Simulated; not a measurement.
# I2P2Cl2, r2SCAN: a self-consistent calculation at fixed positions

Program: an electronic-structure code (development build), plane waves with its own PAW datasets. The cell is a known structure type with other elements put in, at an estimated volume. It was generated, and needn't be a real material.

## Input

Lengths are in Å, energies in eV and positions fractional. Keys for the starting density, mixing and convergence are left out.

```yaml
crystal:
  lattice:
    - [4.189373, 0.0, 0.0]
    - [0.0, 3.63079, 0.0]
    - [0.0, 0.0, 8.327215]
  atoms:
    - { symbol: I, position: [0.0, 0.5, 0.121] }
    - { symbol: I, position: [0.5, 0.0, 0.879] }
    - { symbol: P, position: [0.0, 0.0, 0.97] }
    - { symbol: P, position: [0.5, 0.5, 0.03] }
    - { symbol: Cl, position: [0.0, 0.0, 0.345] }
    - { symbol: Cl, position: [0.5, 0.5, 0.655] }
kpoints:
  mp_grid: { grid: [4, 5, 2], shift: [0.0, 0.0, 0.5] }
magnetization:
  spin_polarized: false
scf:
  occupations: { method: cold, width: 0.1311 }
  lower_state_search: "off"
hamiltonian:
  pseudopotentials: { kind: paw }
  xc: r2scan
basis:
  ecutwfc: 500
```

## Result

- Free energy: -18725.7230 eV per cell, -3120.9538 eV per atom (its zero depends on the PAW datasets)
- Energy extrapolated to zero smearing: -18725.7157 eV per cell
- Valence electrons: 58
- k-points at the start of the run: 9
- Spin: not polarised

Electrons near each atom are the smooth valence density's integral over a sphere (radii in Å: I 1.40, P 1.39, Cl 1.28). The spheres may overlap, only waves up to 11 Å⁻¹ are summed, and the values aren't ionic charges.

| Atom | Electrons |
|---|---|
| I 1 | 15.95 |
| I 2 | 15.95 |
| P 3 | 6.14 |
| P 4 | 6.14 |
| Cl 5 | 6.27 |
| Cl 6 | 6.27 |

Long-wave Fourier components of the smooth valence density, as its integral over the cell times exp(-iG·r), in electrons:

| h k l | d, Å | Re | Im |
|---|---|---|---|
| 0 0 1 | 8.327 | 23.8 | 0.00 |
| 0 0 2 | 4.164 | 3.39 | 0.00 |
| 1 0 1 | 3.742 | 0.00 | -22.6 |
| 1 0 -1 | 3.742 | 0.00 | 22.6 |
| 0 1 1 | 3.328 | 0.00 | 8.96 |
| 0 1 -1 | 3.328 | 0.00 | -8.96 |
| 1 0 2 | 2.953 | 0.00 | -12.1 |
| 1 0 -2 | 2.953 | 0.00 | 12.1 |
| 0 0 3 | 2.776 | -3.18 | 0.00 |
| 1 1 0 | 2.744 | -9.40 | 0.00 |
| 1 -1 0 | 2.744 | -9.40 | 0.00 |
| 0 1 2 | 2.736 | 0.00 | 25.2 |
| 0 1 -2 | 2.736 | 0.00 | -25.2 |
| 1 1 1 | 2.606 | -13.2 | 0.00 |

This state isn't known to be the ground state.
